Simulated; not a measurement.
# Mn2N2, r2SCAN: a self-consistent calculation at fixed positions

Program: an electronic-structure code (development build), plane waves with its own PAW datasets. The cell is a known structure type with other elements put in, at an estimated volume. It was generated, and needn't be a real material.

## Input

Lengths are in Å, energies in eV and positions fractional. Keys for the starting density, mixing and convergence are left out.

```yaml
crystal:
  lattice:
    - [4.2870418, 2.1435209, 2.1435209]
    - [2.1435209, 4.2870418, 2.1435209]
    - [2.1435209, 2.1435209, 4.2870418]
  atoms:
    - { symbol: Mn, position: [0.0, 0.0, 0.0], spin: 4.0 }
    - { symbol: Mn, position: [0.5, 0.5, 0.5], spin: 4.0 }
    - { symbol: "N", position: [0.25, 0.25, 0.25] }
    - { symbol: "N", position: [0.75, 0.75, 0.75] }
kpoints:
  mp_grid: { grid: [7, 7, 7], shift: [0.5, 0.5, 0.5] }
magnetization:
  spin_polarized: true
scf:
  occupations: { method: fermi_dirac, width: 0.0444 }
hamiltonian:
  pseudopotentials: { kind: paw }
  xc: r2scan
basis:
  ecutwfc: 500
```

## Result

- Free energy: -8579.6535 eV per cell, -2144.9134 eV per atom (its zero depends on the PAW datasets)
- Energy extrapolated to zero smearing: -8579.6477 eV per cell
- Valence electrons: 40
- k-points at the start of the run: 44
- Spin: collinear
- Total spin moment of the cell: about 7.7 μB

Electrons near each atom are the smooth valence density's integral over a sphere (radii in Å: Mn 1.40, N 1.02). The spheres may overlap, only waves up to 11 Å⁻¹ are summed, and the values aren't ionic charges. The spin moments are the program's own, from other spheres that don't overlap.

| Atom | Electrons | Spin moment, μB |
|---|---|---|
| Mn 1 | 14.62 | 3.52 |
| Mn 2 | 14.62 | 3.52 |
| N 3 | 4.91 | -0.02 |
| N 4 | 4.91 | -0.02 |

Long-wave Fourier components of the smooth valence density, as its integral over the cell times exp(-iG·r), in electrons:

| h k l | d, Å | Re | Im |
|---|---|---|---|
| 2 2 2 | 2.475 | 12.4 | 0.00 |
| 0 1 1 | 2.475 | 12.4 | 0.00 |
| 1 0 1 | 2.475 | 12.4 | 0.00 |
| 1 1 0 | 2.475 | 12.4 | 0.00 |
| 2 1 1 | 2.143 | 20.7 | 0.00 |
| 1 1 2 | 2.143 | 20.7 | 0.00 |
| 1 2 1 | 2.143 | 20.7 | 0.00 |
| 1 0 -1 | 1.516 | 12.7 | 0.00 |
| 1 -1 0 | 1.516 | 12.7 | 0.00 |
| 2 3 3 | 1.516 | 12.7 | 0.00 |
| 3 2 3 | 1.516 | 12.7 | 0.00 |
| 3 3 2 | 1.516 | 12.7 | 0.00 |
| 0 1 -1 | 1.516 | 12.7 | 0.00 |
| 4 3 3 | 1.293 | 6.90 | 0.00 |

This state isn't known to be the ground state.
